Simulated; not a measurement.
# Ag2Mg2Sb2, r2SCAN with spin-orbit coupling: a self-consistent calculation at fixed positions

Program: an electronic-structure code (development build), plane waves with its own PAW datasets. The cell is strained, with displaced atoms. It was generated, and needn't be a real material.

## Input

Lengths are in Å, energies in eV and positions fractional. Keys for the starting density, mixing and convergence are left out.

```yaml
crystal:
  lattice:
    - [-3.229888, 6.738886, 3.124081]
    - [3.411862, -0.068314, 3.442684]
    - [3.442861, 3.525586, -0.099313]
  atoms:
    - { symbol: Ag, position: [0.144737, 0.427114, 0.18233] }
    - { symbol: Ag, position: [0.615672, 0.886803, 0.246432] }
    - { symbol: Mg, position: [0.264069, 0.695978, 0.486661] }
    - { symbol: Mg, position: [0.740158, 0.246562, 0.525723] }
    - { symbol: Sb, position: [0.968773, 0.954841, 0.987541] }
    - { symbol: Sb, position: [0.490667, 0.559528, 0.008263] }
kpoints:
  mp_grid: { grid: [3, 4, 5], shift: [0.5, 0.5, 0.0] }
magnetization:
  noncollinear: true
  spin_orbit: true
scf:
  occupations: { method: fermi_dirac }
hamiltonian:
  pseudopotentials: { kind: paw_fr }
  xc: r2scan
basis:
  ecutwfc: 500
```

## Result

- Free energy: -32022.2329 eV per cell, -5337.0388 eV per atom (its zero depends on the PAW datasets)
- Energy extrapolated to zero smearing: -32022.2153 eV per cell
- Valence electrons: 88
- k-points at the start of the run: 30
- Spin: spinor wavefunctions, with every site's spin moment under 0.01 μB

Electrons near each atom are the smooth valence density's integral over a sphere (radii in Å: Ag 1.40, Mg 1.40, Sb 1.40). The spheres may overlap, only waves up to 11 Å⁻¹ are summed, and the values aren't ionic charges.

| Atom | Electrons |
|---|---|
| Ag 1 | 18.11 |
| Ag 2 | 18.17 |
| Mg 3 | 8.77 |
| Mg 4 | 8.66 |
| Sb 5 | 13.07 |
| Sb 6 | 13.15 |

Long-wave Fourier components of the smooth valence density, as the integral over the cell of the density times exp(-iG·r), in electrons:

| h k l | d, Å | Re | Im |
|---|---|---|---|
| 1 0 0 | 7.558 | -3.93 | -0.34 |
| 1 0 1 | 4.280 | 1.61 | 1.15 |
| 0 1 0 | 4.205 | -4.28 | 10.0 |
| 0 1 1 | 4.122 | 3.07 | 7.49 |
| 0 0 1 | 4.067 | 12.9 | -27.8 |
| 1 -1 0 | 4.020 | 0.78 | 36.1 |
| 1 1 1 | 3.917 | 4.37 | 29.4 |
| 2 0 0 | 3.779 | 3.12 | -22.8 |
| 2 0 1 | 3.455 | 6.16 | -0.27 |
| 1 1 0 | 3.405 | 6.41 | 10.1 |
| 1 -1 -1 | 3.380 | 4.89 | 2.24 |
| 1 0 -1 | 3.142 | 6.62 | -6.43 |
| 2 -1 0 | 3.128 | 6.50 | -5.13 |
| 2 1 1 | 3.064 | -2.00 | 6.62 |

This state isn't known to be the ground state.
